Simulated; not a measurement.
# Zn2Be2Sb2, r2SCAN: a self-consistent calculation at fixed positions

Program: an electronic-structure code (development build), plane waves with its own PAW datasets. The cell is a known structure type with other elements put in, at an estimated volume. It was generated, and needn't be a real material.

## Input

Lengths are in Å, energies in eV and positions fractional. Keys for the starting density, mixing and convergence are left out.

```yaml
crystal:
  lattice:
    - [4.123277, 0.0, 0.0]
    - [0.0, 4.123277, 0.0]
    - [0.0, 0.0, 6.955709]
  atoms:
    - { symbol: Zn, position: [0.75, 0.25, 0.5] }
    - { symbol: Zn, position: [0.25, 0.75, 0.5] }
    - { symbol: Be, position: [0.25, 0.25, 0.153] }
    - { symbol: Be, position: [0.75, 0.75, 0.847] }
    - { symbol: Sb, position: [0.25, 0.25, 0.721] }
    - { symbol: Sb, position: [0.75, 0.75, 0.279] }
kpoints:
  mp_grid: { grid: [5, 5, 3], shift: [0.0, 0.0, 0.0] }
magnetization:
  spin_polarized: false
scf:
  occupations: { method: fermi_dirac }
  lower_state_search: "off"
hamiltonian:
  pseudopotentials: { kind: paw }
  xc: r2scan
basis:
  ecutwfc: 500
```

## Result

- Free energy: -19831.2739 eV per cell, -3305.2123 eV per atom (its zero depends on the PAW datasets)
- Energy extrapolated to zero smearing: -19831.2382 eV per cell
- Valence electrons: 58
- k-points at the start of the run: 12
- Spin: not polarised

Electrons near each atom are the smooth valence density's integral over a sphere (radii in Å: Zn 1.40, Be 1.31, Sb 1.40). The spheres may overlap, only waves up to 11 Å⁻¹ are summed, and the values aren't ionic charges.

| Atom | Electrons |
|---|---|
| Zn 1 | 11.51 |
| Zn 2 | 11.51 |
| Be 3 | 1.18 |
| Be 4 | 1.18 |
| Sb 5 | 13.34 |
| Sb 6 | 13.34 |

Long-wave Fourier components of the smooth valence density, as its integral over the cell times exp(-iG·r), in electrons:

| h k l | d, Å | Re | Im |
|---|---|---|---|
| 0 0 1 | 6.956 | -25.2 | 0.00 |
| 0 1 1 | 3.547 | 18.7 | 0.00 |
| 0 1 -1 | 3.547 | -18.7 | 0.00 |
| 1 0 1 | 3.547 | 18.7 | 0.00 |
| 1 0 -1 | 3.547 | -18.7 | 0.00 |
| 0 0 2 | 3.478 | -0.95 | 0.00 |
| 1 1 0 | 2.916 | -1.46 | 0.00 |
| 1 -1 0 | 2.916 | 1.46 | 0.00 |
| 1 1 1 | 2.689 | -13.2 | 0.00 |
| 1 1 -1 | 2.689 | -13.2 | 0.00 |
| 1 -1 1 | 2.689 | 13.2 | 0.00 |
| 1 -1 -1 | 2.689 | 13.2 | 0.00 |
| 0 1 2 | 2.659 | -6.09 | 0.00 |
| 0 1 -2 | 2.659 | 6.09 | 0.00 |

This state isn't known to be the ground state.
